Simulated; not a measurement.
# Na4HgSn2, a composed functional: a self-consistent calculation at fixed positions

Program: an electronic-structure code (development build), plane waves with its own PAW datasets. The cell is a known structure type with other elements put in, then strained and with its atoms displaced. It was generated, and needn't be a real material.

## Input

Lengths are in Å, energies in eV and positions fractional. Keys for the starting density, mixing and convergence are left out.

```yaml
crystal:
  lattice:
    - [5.06283, 0.034776, -0.016285]
    - [-2.501298, 4.215662, -0.095334]
    - [-0.04766, -3.024406, 8.903507]
  atoms:
    - { symbol: Na, position: [0.201105, 0.504803, 0.64302] }
    - { symbol: Na, position: [0.837381, 0.590529, 0.404371] }
    - { symbol: Hg, position: [0.018449, 0.007984, 0.010148] }
    - { symbol: Sn, position: [0.02639, 0.163946, 0.279767] }
    - { symbol: Sn, position: [0.85949, 0.752685, 0.712028] }
    - { symbol: Na, position: [0.33165, 0.803744, 0.224748] }
    - { symbol: Na, position: [0.638713, 0.197893, 0.777789] }
kpoints:
  mp_grid: { grid: [4, 5, 2], shift: [0.0, 0.0, 0.0] }
magnetization:
  spin_polarized: false
scf:
  occupations: { method: fermi_dirac, width: 0.1191 }
  lower_state_search: "off"
hamiltonian:
  pseudopotentials: { kind: paw }
  xc: { exchange: slater, correlation: pbe }
basis:
  ecutwfc: 420
```

## Result

- Free energy: -30891.6584 eV per cell, -4413.0941 eV per atom (its zero depends on the PAW datasets)
- Energy extrapolated to zero smearing: -30891.5707 eV per cell
- Valence electrons: 84
- k-points at the start of the run: 22
- Spin: not polarised

Electrons near each atom are the smooth valence density's integral over a sphere (radii in Å: Na 1.40, Hg 1.40, Sn 1.40). The spheres may overlap, only waves up to 11 Å⁻¹ are summed, and the values aren't ionic charges.

| Atom | Electrons |
|---|---|
| Na 1 | 8.48 |
| Na 2 | 8.46 |
| Hg 3 | 18.75 |
| Sn 4 | 12.47 |
| Sn 5 | 12.43 |
| Na 6 | 8.40 |
| Na 7 | 8.44 |

Long-wave Fourier components of the smooth valence density, as its integral over the cell times exp(-iG·r), in electrons:

| h k l | d, Å | Re | Im |
|---|---|---|---|
| 0 0 1 | 8.827 | 3.73 | 0.50 |
| 0 0 2 | 4.413 | -16.9 | -3.13 |
| 1 0 0 | 4.292 | 30.2 | 3.04 |
| 1 -1 0 | 4.249 | 13.8 | -1.44 |
| 0 1 -1 | 4.207 | 27.9 | 3.28 |
| 1 0 -1 | 4.187 | 18.2 | 1.93 |
| 1 -1 1 | 4.128 | 19.3 | -0.75 |
| 0 1 0 | 3.975 | 11.6 | 4.82 |
| 0 1 -2 | 3.643 | -3.66 | -1.59 |
| 1 0 1 | 3.599 | -6.21 | -9.59 |
| 1 -1 -1 | 3.585 | 3.28 | 1.82 |
| 1 0 -2 | 3.421 | 20.5 | -1.76 |
| 1 -1 2 | 3.378 | 23.8 | -5.57 |
| 0 1 1 | 3.231 | 20.9 | -11.8 |

This state isn't known to be the ground state.
